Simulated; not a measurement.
# Ba, r2SCAN: a self-consistent calculation at fixed positions

Program: an electronic-structure code (development build), plane waves with its own PAW datasets. The cell is a known structure type with other elements put in, then strained and with its atoms displaced. It was generated, and needn't be a real material.

## Input

Lengths are in Å, energies in eV and positions fractional. Keys for the starting density, mixing and convergence are left out.

```yaml
crystal:
  lattice:
    - [-0.012638, 3.024816, 3.019969]
    - [3.022387, -0.044351, 3.051682]
    - [2.975851, 3.009992, 0.002186]
  atoms:
    - { symbol: Ba, position: [0.984046, 0.010853, 0.014224] }
kpoints:
  mp_grid: { grid: [5, 5, 5], shift: [0.5, 0.0, 0.0] }
magnetization:
  spin_polarized: false
scf:
  occupations: { method: fermi_dirac }
  lower_state_search: "off"
hamiltonian:
  pseudopotentials: { kind: paw }
  xc: r2scan
basis:
  ecutwfc: 500
```

## Result

- Free energy: -5964.3911 eV per cell, -5964.3911 eV per atom (its zero depends on the PAW datasets)
- Energy extrapolated to zero smearing: -5964.3662 eV per cell
- Valence electrons: 10
- k-points at the start of the run: 63
- Spin: not polarised

Electrons near each atom are the smooth valence density's integral over a sphere (radii in Å: Ba 1.40). The spheres may overlap, only waves up to 11 Å⁻¹ are summed, and the values aren't ionic charges.

| Atom | Electrons |
|---|---|
| Ba 1 | 7.35 |

Long-wave Fourier components of the smooth valence density, as its integral over the cell times exp(-iG·r), in electrons:

| h k l | d, Å | Re | Im |
|---|---|---|---|
| 0 1 0 | 3.542 | 4.31 | -0.29 |
| 1 0 0 | 3.493 | 4.23 | 0.43 |
| 1 1 1 | 3.474 | 4.21 | -0.24 |
| 0 0 1 | 3.470 | 4.19 | -0.38 |
| 1 0 1 | 3.039 | 3.53 | 0.04 |
| 1 1 0 | 3.034 | 3.52 | 0.11 |
| 0 1 1 | 3.005 | 3.43 | -0.55 |
| 1 -1 0 | 2.158 | 1.39 | 0.24 |
| 0 1 -1 | 2.158 | 1.41 | 0.03 |
| 1 2 1 | 2.147 | 1.37 | -0.17 |
| 2 1 1 | 2.137 | 1.35 | 0.06 |
| 1 0 -1 | 2.123 | 1.28 | 0.25 |
| 1 1 2 | 2.116 | 1.27 | -0.19 |
| 1 -1 1 | 1.847 | 0.56 | 0.04 |

This state isn't known to be the ground state.
